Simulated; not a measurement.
# Cl6Pb, a composed functional: a self-consistent calculation at fixed positions

Program: an electronic-structure code (development build), plane waves with its own PAW datasets. The cell is a crystal's, with a point defect. It was generated, and needn't be a real material.

## Input

Lengths are in Å, energies in eV and positions fractional. Keys for the starting density, mixing and convergence are left out.

```yaml
crystal:
  lattice:
    - [7.428742, 0.15022, 0.074345]
    - [-3.584277, 6.302309, -0.094432]
    - [0.04244, -0.037743, 4.228089]
  atoms:
    - { symbol: Cl, position: [0.396399, 0.303413, 0.236162] }
    - { symbol: Cl, position: [0.09622, 0.388187, 0.772435] }
    - { symbol: Cl, position: [0.701191, 0.077788, 0.255089] }
    - { symbol: Cl, position: [0.623447, 0.694088, 0.751507] }
    - { symbol: Cl, position: [0.915202, 0.617389, 0.254873] }
    - { symbol: Cl, position: [0.288736, 0.90923, 0.767598] }
    - { symbol: Pb, position: [0.673699, 0.337495, 0.755022] }
kpoints:
  mp_grid: { grid: [3, 3, 4], shift: [0.5, 0.0, 0.5] }
magnetization:
  spin_polarized: false
scf:
  occupations: { method: fermi_dirac, width: 0.1323 }
  lower_state_search: "off"
hamiltonian:
  pseudopotentials: { kind: paw }
  xc: { exchange: r2scan, correlation: pbesol }
basis:
  ecutwfc: 500
```

## Result

- Free energy: -18454.9324 eV per cell, -2636.4189 eV per atom (its zero depends on the PAW datasets)
- Energy extrapolated to zero smearing: -18454.5915 eV per cell
- Valence electrons: 56
- k-points at the start of the run: 18
- Spin: not polarised

Electrons near each atom are the smooth valence density's integral over a sphere (radii in Å: Cl 1.28, Pb 1.40). The spheres may overlap, only waves up to 11 Å⁻¹ are summed, and the values aren't ionic charges.

| Atom | Electrons |
|---|---|
| Cl 1 | 6.05 |
| Cl 2 | 5.96 |
| Cl 3 | 6.05 |
| Cl 4 | 5.99 |
| Cl 5 | 6.05 |
| Cl 6 | 5.95 |
| Pb 7 | 11.64 |

Long-wave Fourier components of the smooth valence density, as its integral over the cell times exp(-iG·r), in electrons:

| h k l | d, Å | Re | Im |
|---|---|---|---|
| 1 0 0 | 6.532 | -7.59 | 10.4 |
| 0 1 0 | 6.373 | -8.74 | -9.32 |
| 1 -1 0 | 6.303 | -7.51 | -10.5 |
| 0 0 1 | 4.227 | 1.69 | 9.43 |
| 1 1 0 | 3.754 | -0.79 | 0.08 |
| 2 -1 0 | 3.712 | -1.31 | 0.45 |
| 1 -2 0 | 3.624 | -1.84 | 0.28 |
| 1 0 1 | 3.563 | -0.60 | -4.46 |
| 1 -1 1 | 3.555 | 0.82 | -4.07 |
| 0 1 -1 | 3.553 | -0.99 | 4.09 |
| 1 0 -1 | 3.535 | 0.31 | 2.56 |
| 0 1 1 | 3.493 | 0.26 | -5.40 |
| 1 -1 -1 | 3.468 | -1.11 | 3.70 |
| 2 0 0 | 3.266 | -6.74 | -7.28 |

This state isn't known to be the ground state.
